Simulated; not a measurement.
# Zn9Al4, PBE: a self-consistent calculation at fixed positions

Program: an electronic-structure code (development build), plane waves with its own PAW datasets. The cell is a known structure type with other elements put in, at an estimated volume. It was generated, and needn't be a real material.

## Input

Lengths are in Å, energies in eV and positions fractional. Keys for the starting density, mixing and convergence are left out.

```yaml
crystal:
  lattice:
    - [0.0, 4.696308, 0.0]
    - [-8.277833, -2.348154, 5.399679]
    - [1.720195, 0.0, 5.399679]
  atoms:
    - { symbol: Zn, position: [0.7674, 0.5348, 0.8432] }
    - { symbol: Zn, position: [0.2326, 0.4652, 0.1568] }
    - { symbol: Al, position: [0.8495, 0.699, 0.214] }
    - { symbol: Al, position: [0.1505, 0.301, 0.786] }
    - { symbol: Zn, position: [0.9137, 0.8274, 0.6416] }
    - { symbol: Zn, position: [0.0863, 0.1726, 0.3584] }
    - { symbol: Zn, position: [0.5436, 0.0872, 0.6738] }
    - { symbol: Zn, position: [0.4564, 0.9128, 0.3262] }
    - { symbol: Al, position: [0.6147, 0.2294, 0.0642] }
    - { symbol: Al, position: [0.3853, 0.7706, 0.9358] }
    - { symbol: Zn, position: [0.692, 0.384, 0.472] }
    - { symbol: Zn, position: [0.308, 0.616, 0.528] }
    - { symbol: Zn, position: [0.0, 0.0, 0.0] }
kpoints:
  mp_grid: { grid: [4, 2, 4], shift: [0.5, 0.0, 0.0] }
magnetization:
  spin_polarized: false
scf:
  occupations: { method: fermi_dirac }
  lower_state_search: "off"
hamiltonian:
  pseudopotentials: { kind: paw }
  xc: pbe
basis:
  ecutwfc: 420
```

## Result

- Free energy: -32018.3826 eV per cell, -2462.9525 eV per atom (its zero depends on the PAW datasets)
- Energy extrapolated to zero smearing: -32018.2871 eV per cell
- Valence electrons: 120
- k-points at the start of the run: 16
- Spin: not polarised

Electrons near each atom are the smooth valence density's integral over a sphere (radii in Å: Zn 1.40, Al 1.40). The spheres may overlap, only waves up to 11 Å⁻¹ are summed, and the values aren't ionic charges.

| Atom | Electrons |
|---|---|
| Zn 1 | 11.02 |
| Zn 2 | 11.02 |
| Al 3 | 1.80 |
| Al 4 | 1.80 |
| Zn 5 | 11.03 |
| Zn 6 | 11.03 |
| Zn 7 | 11.00 |
| Zn 8 | 11.00 |
| Al 9 | 1.79 |
| Al 10 | 1.79 |
| Zn 11 | 11.02 |
| Zn 12 | 11.02 |
| Zn 13 | 11.00 |

Long-wave Fourier components of the smooth valence density, as its integral over the cell times exp(-iG·r), in electrons:

| h k l | d, Å | Re | Im |
|---|---|---|---|
| 0 1 0 | 9.526 | 1.32 | 0.00 |
| 0 0 1 | 5.462 | -17.5 | 0.00 |
| 0 1 1 | 5.400 | -8.76 | 0.00 |
| 0 2 0 | 4.763 | 23.4 | 0.00 |
| 1 0 0 | 4.560 | 2.48 | 0.00 |
| 1 -1 0 | 4.560 | 2.48 | 0.00 |
| 0 1 -1 | 4.273 | 9.16 | 0.00 |
| 0 2 1 | 4.184 | 29.1 | 0.00 |
| 1 1 0 | 3.776 | 5.41 | 0.00 |
| 1 -2 0 | 3.776 | 5.41 | 0.00 |
| 1 0 1 | 3.616 | -8.20 | 0.00 |
| 1 -1 -1 | 3.616 | -8.20 | 0.00 |
| 1 0 -1 | 3.396 | 35.7 | 0.00 |
| 1 -1 1 | 3.396 | 35.7 | 0.00 |

This state isn't known to be the ground state.
